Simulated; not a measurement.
# In6N6, r2SCAN: a self-consistent calculation at fixed positions

Program: an electronic-structure code (development build), plane waves with its own PAW datasets. The cell is a slab in vacuum. It was generated, and needn't be a real material.

## Input

Lengths are in Å, energies in eV and positions fractional. Keys for the starting density, mixing and convergence are left out.

```yaml
crystal:
  lattice:
    - [5.670183, 0.0, 0.0]
    - [-0.01227, 3.547982, 0.0]
    - [0.0, 0.0, 24.37595918]
  atoms:
    - { symbol: In, position: [0.992894, 0.508734, 0.34870423] }
    - { symbol: In, position: [0.97742, 0.986752, 0.48211144] }
    - { symbol: In, position: [0.993506, 0.520927, 0.60088043] }
    - { symbol: In, position: [0.487888, 0.014781, 0.39320459] }
    - { symbol: In, position: [0.485539, 0.475265, 0.51657591] }
    - { symbol: In, position: [0.461457, 0.023073, 0.64729361] }
    - { symbol: "N", position: [0.369716, 0.525057, 0.35883239] }
    - { symbol: "N", position: [0.38208, 0.950005, 0.47042189] }
    - { symbol: "N", position: [0.366466, 0.532108, 0.59984699] }
    - { symbol: "N", position: [0.858657, 0.995379, 0.399877] }
    - { symbol: "N", position: [0.841034, 0.529942, 0.52029403] }
    - { symbol: "N", position: [0.815595, 0.030971, 0.65129577] }
kpoints:
  mp_grid: { grid: [3, 5, 1], shift: [0.5, 0.5, 0.0] }
magnetization:
  spin_polarized: false
scf:
  occupations: { method: fermi_dirac }
  lower_state_search: "off"
hamiltonian:
  pseudopotentials: { kind: paw }
  xc: r2scan
efield:
  axis: 3
  dipole_correction: true
basis:
  ecutwfc: 500
```

## Result

- Free energy: -35974.5381 eV per cell, -2997.8782 eV per atom (its zero depends on the PAW datasets)
- Energy extrapolated to zero smearing: -35974.5193 eV per cell
- Valence electrons: 108
- k-points at the start of the run: 8
- Spin: not polarised

Electrons near each atom are the smooth valence density's integral over a sphere (radii in Å: In 1.40, N 1.02). The spheres may overlap, only waves up to 11 Å⁻¹ are summed, and the values aren't ionic charges.

| Atom | Electrons |
|---|---|
| In 1 | 11.40 |
| In 2 | 11.70 |
| In 3 | 11.55 |
| In 4 | 12.00 |
| In 5 | 11.80 |
| In 6 | 11.61 |
| N 7 | 4.80 |
| N 8 | 4.90 |
| N 9 | 4.86 |
| N 10 | 4.81 |
| N 11 | 4.97 |
| N 12 | 4.65 |

Long-wave Fourier components of the smooth valence density, as its integral over the cell times exp(-iG·r), in electrons:

| h k l | d, Å | Re | Im |
|---|---|---|---|
| 0 0 1 | 24.376 | -85.1 | -0.78 |
| 0 0 2 | 12.188 | 33.1 | 1.02 |
| 0 0 3 | 8.125 | 12.2 | -0.61 |
| 0 0 4 | 6.094 | -25.1 | -0.08 |
| 1 0 0 | 5.670 | -2.14 | -0.06 |
| 1 0 1 | 5.523 | 0.43 | -4.86 |
| 1 0 -1 | 5.523 | 3.14 | 4.35 |
| 1 0 2 | 5.141 | 0.02 | 3.89 |
| 1 0 -2 | 5.141 | -1.45 | -1.66 |
| 0 0 5 | 4.875 | 6.86 | 0.52 |
| 1 0 3 | 4.650 | 0.65 | 2.43 |
| 1 0 -3 | 4.650 | -2.32 | -6.86 |
| 1 0 4 | 4.151 | -0.81 | -6.88 |
| 1 0 -4 | 4.151 | 4.73 | 12.8 |

This state isn't known to be the ground state.
